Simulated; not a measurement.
# Te5Se4PCl2, PBE: a self-consistent calculation at fixed positions

Program: an electronic-structure code (development build), plane waves with its own PAW datasets. The cell is disordered. It was generated, and needn't be a real material.

## Input

Lengths are in Å, energies in eV and positions fractional. Keys for the starting density, mixing and convergence are left out.

```yaml
crystal:
  lattice:
    - [6.596947, -0.407664, 0.385001]
    - [0.895936, 7.055993, -1.768109]
    - [1.018311, 0.217099, 7.832419]
  atoms:
    - { symbol: Te, position: [0.300834, 0.645658, 0.955444] }
    - { symbol: Te, position: [0.091309, 0.775398, 0.632988] }
    - { symbol: Te, position: [0.708976, 0.357324, 0.976111] }
    - { symbol: Te, position: [0.210832, 0.147544, 0.913121] }
    - { symbol: Te, position: [0.987104, 0.952597, 0.285589] }
    - { symbol: Se, position: [0.658431, 0.0195, 0.656092] }
    - { symbol: Se, position: [0.720909, 0.852705, 0.978207] }
    - { symbol: P, position: [0.051611, 0.349246, 0.63859] }
    - { symbol: Se, position: [0.500148, 0.674486, 0.321529] }
    - { symbol: Se, position: [0.566051, 0.413861, 0.580714] }
    - { symbol: Cl, position: [0.013495, 0.471157, 0.228665] }
    - { symbol: Cl, position: [0.353223, 0.200998, 0.31303] }
kpoints:
  mp_grid: { grid: [3, 3, 3], shift: [0.0, 0.0, 0.0] }
magnetization:
  spin_polarized: false
scf:
  occupations: { method: fermi_dirac }
  lower_state_search: "off"
hamiltonian:
  pseudopotentials: { kind: paw }
  xc: pbe
basis:
  ecutwfc: 420
```

## Result

- Free energy: -59684.5359 eV per cell, -4973.7113 eV per atom (its zero depends on the PAW datasets)
- Energy extrapolated to zero smearing: -59684.3588 eV per cell
- Valence electrons: 163
- k-points at the start of the run: 14
- Spin: not polarised

Electrons near each atom are the smooth valence density's integral over a sphere (radii in Å: Te 1.40, Se 1.40, P 1.39, Cl 1.28). The spheres may overlap, only waves up to 11 Å⁻¹ are summed, and the values aren't ionic charges.

| Atom | Electrons |
|---|---|
| Te 1 | 13.74 |
| Te 2 | 13.76 |
| Te 3 | 13.73 |
| Te 4 | 13.75 |
| Te 5 | 13.76 |
| Se 6 | 14.58 |
| Se 7 | 14.58 |
| P 8 | 3.72 |
| Se 9 | 14.56 |
| Se 10 | 14.54 |
| Cl 11 | 6.07 |
| Cl 12 | 6.04 |

Long-wave Fourier components of the smooth valence density, as its integral over the cell times exp(-iG·r), in electrons:

| h k l | d, Å | Re | Im |
|---|---|---|---|
| 0 0 1 | 7.593 | 10.2 | 9.51 |
| 0 1 0 | 7.158 | 4.34 | 12.1 |
| 1 0 0 | 6.482 | -11.2 | 6.07 |
| 0 1 -1 | 5.857 | -8.70 | -7.00 |
| 1 0 1 | 5.497 | 0.39 | -5.93 |
| 1 1 0 | 5.030 | 24.2 | 10.6 |
| 0 1 1 | 4.736 | 9.30 | 3.05 |
| 1 -1 0 | 4.607 | 15.4 | 2.62 |
| 1 -1 1 | 4.532 | 7.73 | -6.03 |
| 1 0 -1 | 4.509 | 7.89 | 3.36 |
| 1 1 1 | 4.205 | -29.0 | -14.2 |
| 1 1 -1 | 4.181 | 4.87 | -10.5 |
| 0 0 2 | 3.797 | 11.7 | 3.59 |
| 0 1 -2 | 3.689 | -12.7 | -6.58 |

This state isn't known to be the ground state.
